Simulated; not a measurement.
# Fe2Se8Sc3, PBE: a self-consistent calculation at fixed positions

Program: an electronic-structure code (development build), plane waves with its own PAW datasets. The cell is a crystal's, with a point defect. It was generated, and needn't be a real material.

## Input

Lengths are in Å, energies in eV and positions fractional. Keys for the starting density, mixing and convergence are left out.

```yaml
crystal:
  lattice:
    - [0.090737, 5.605261, 5.460588]
    - [5.330657, 0.068575, 5.48275]
    - [5.36459, 5.661356, 0.034642]
  atoms:
    - { symbol: Fe, position: [0.127689, 0.117938, 0.124324] }
    - { symbol: Fe, position: [0.867866, 0.880079, 0.879217] }
    - { symbol: Se, position: [0.255593, 0.255846, 0.257569] }
    - { symbol: Se, position: [0.270753, 0.743122, 0.743991] }
    - { symbol: Se, position: [0.255285, 0.253331, 0.741773] }
    - { symbol: Se, position: [0.747118, 0.265204, 0.742533] }
    - { symbol: Se, position: [0.735424, 0.254817, 0.258937] }
    - { symbol: Se, position: [0.744126, 0.742258, 0.743035] }
    - { symbol: Se, position: [0.251559, 0.734589, 0.259851] }
    - { symbol: Se, position: [0.748893, 0.747441, 0.261726] }
    - { symbol: Sc, position: [0.994831, 0.500733, 0.50204] }
    - { symbol: Sc, position: [0.503226, 0.504262, 0.994059] }
    - { symbol: Sc, position: [0.497871, 0.008629, 0.496266] }
kpoints:
  mp_grid: { grid: [3, 3, 3], shift: [0.0, 0.0, 0.5] }
magnetization:
  spin_polarized: false
scf:
  occupations: { method: fermi_dirac }
  lower_state_search: "off"
hamiltonian:
  pseudopotentials: { kind: paw }
  xc: pbe
basis:
  ecutwfc: 420
```

## Result

- Free energy: -59129.9315 eV per cell, -4548.4563 eV per atom (its zero depends on the PAW datasets)
- Energy extrapolated to zero smearing: -59129.6309 eV per cell
- Valence electrons: 193
- k-points at the start of the run: 14
- Spin: not polarised

Electrons near each atom are the smooth valence density's integral over a sphere (radii in Å: Fe 1.40, Se 1.40, Sc 1.40). The spheres may overlap, only waves up to 11 Å⁻¹ are summed, and the values aren't ionic charges.

| Atom | Electrons |
|---|---|
| Fe 1 | 15.38 |
| Fe 2 | 15.34 |
| Se 3 | 15.13 |
| Se 4 | 14.95 |
| Se 5 | 15.00 |
| Se 6 | 15.04 |
| Se 7 | 14.97 |
| Se 8 | 15.15 |
| Se 9 | 15.02 |
| Se 10 | 15.01 |
| Sc 11 | 9.64 |
| Sc 12 | 9.61 |
| Sc 13 | 9.62 |

Long-wave Fourier components of the smooth valence density, as its integral over the cell times exp(-iG·r), in electrons:

| h k l | d, Å | Re | Im |
|---|---|---|---|
| 1 1 1 | 6.366 | 13.8 | -0.30 |
| 0 0 1 | 6.311 | 5.54 | 0.07 |
| 0 1 0 | 6.260 | 6.45 | -0.09 |
| 1 0 0 | 6.224 | 5.43 | 0.70 |
| 1 0 1 | 5.598 | -9.29 | -1.37 |
| 1 1 0 | 5.454 | -8.66 | -0.29 |
| 0 1 1 | 5.301 | -7.07 | -0.59 |
| 2 1 1 | 3.910 | -33.6 | 0.10 |
| 0 1 -1 | 3.902 | 18.4 | 1.77 |
| 1 1 2 | 3.894 | -33.4 | 0.38 |
| 1 2 1 | 3.821 | -33.2 | 0.59 |
| 1 -1 0 | 3.806 | 18.3 | -0.39 |
| 1 0 -1 | 3.781 | 18.2 | 1.32 |
| 2 1 2 | 3.377 | -24.4 | -0.59 |

This state isn't known to be the ground state.
